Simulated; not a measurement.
# CdRbKSe2O6, PBE: a self-consistent calculation at fixed positions

Program: an electronic-structure code (development build), plane waves with its own PAW datasets. The cell is a crystal's, with a point defect. It was generated, and needn't be a real material.

## Input

Lengths are in Å, energies in eV and positions fractional. Keys for the starting density, mixing and convergence are left out.

```yaml
crystal:
  lattice:
    - [5.809577, 0.053435, 0.062636]
    - [-2.858513, 4.917278, -0.02523]
    - [-2.817949, 1.629296, 6.637901]
  atoms:
    - { symbol: Cd, position: [0.005636, 0.999889, 0.013459] }
    - { symbol: Rb, position: [0.802322, 0.185216, 0.416726] }
    - { symbol: K, position: [0.198493, 0.803343, 0.579426] }
    - { symbol: Se, position: [0.624241, 0.369647, 0.881211] }
    - { symbol: Se, position: [0.3825, 0.636276, 0.114007] }
    - { symbol: O, position: [0.746571, 0.271065, 0.76431] }
    - { symbol: O, position: [0.730142, 0.718746, 0.767568] }
    - { symbol: O, position: [0.285431, 0.254729, 0.784029] }
    - { symbol: O, position: [0.25577, 0.759807, 0.226615] }
    - { symbol: O, position: [0.72412, 0.748883, 0.227619] }
    - { symbol: O, position: [0.249933, 0.286724, 0.232099] }
kpoints:
  mp_grid: { grid: [4, 4, 3], shift: [0.0, 0.5, 0.5] }
magnetization:
  spin_polarized: false
scf:
  occupations: { method: fermi_dirac }
  lower_state_search: "off"
hamiltonian:
  pseudopotentials: { kind: paw }
  xc: pbe
basis:
  ecutwfc: 420
```

## Result

- Free energy: -27401.2725 eV per cell, -2491.0248 eV per atom (its zero depends on the PAW datasets)
- Energy extrapolated to zero smearing: -27401.2725 eV per cell
- Valence electrons: 106
- k-points at the start of the run: 24
- Spin: not polarised

Electrons near each atom are the smooth valence density's integral over a sphere (radii in Å: Cd 1.40, Rb 1.40, K 1.40, Se 1.40, O 0.95). The spheres may overlap, only waves up to 11 Å⁻¹ are summed, and the values aren't ionic charges.

| Atom | Electrons |
|---|---|
| Cd 1 | 18.64 |
| Rb 2 | 7.46 |
| K 3 | 7.80 |
| Se 4 | 16.98 |
| Se 5 | 16.46 |
| O 6 | 5.76 |
| O 7 | 5.71 |
| O 8 | 5.75 |
| O 9 | 5.68 |
| O 10 | 5.72 |
| O 11 | 5.71 |

Long-wave Fourier components of the smooth valence density, as its integral over the cell times exp(-iG·r), in electrons:

| h k l | d, Å | Re | Im |
|---|---|---|---|
| 0 0 1 | 6.666 | 30.9 | -1.22 |
| 1 0 0 | 4.918 | -1.29 | -0.57 |
| 1 -1 -1 | 4.802 | 0.89 | 1.10 |
| 0 1 0 | 4.796 | 0.93 | 1.01 |
| 1 -1 0 | 4.480 | 16.3 | -0.87 |
| 1 0 -1 | 4.471 | 15.2 | 1.58 |
| 0 1 1 | 4.435 | 16.8 | -3.24 |
| 1 0 1 | 3.588 | -17.1 | -2.36 |
| 0 1 -1 | 3.511 | -16.8 | 2.12 |
| 1 -1 -2 | 3.494 | -16.8 | 0.86 |
| 0 0 2 | 3.333 | -5.44 | -2.76 |
| 1 -1 1 | 3.142 | 42.2 | -1.61 |
| 0 1 2 | 3.113 | 42.9 | -1.82 |
| 1 0 -2 | 3.105 | 39.3 | 0.69 |

This state isn't known to be the ground state.
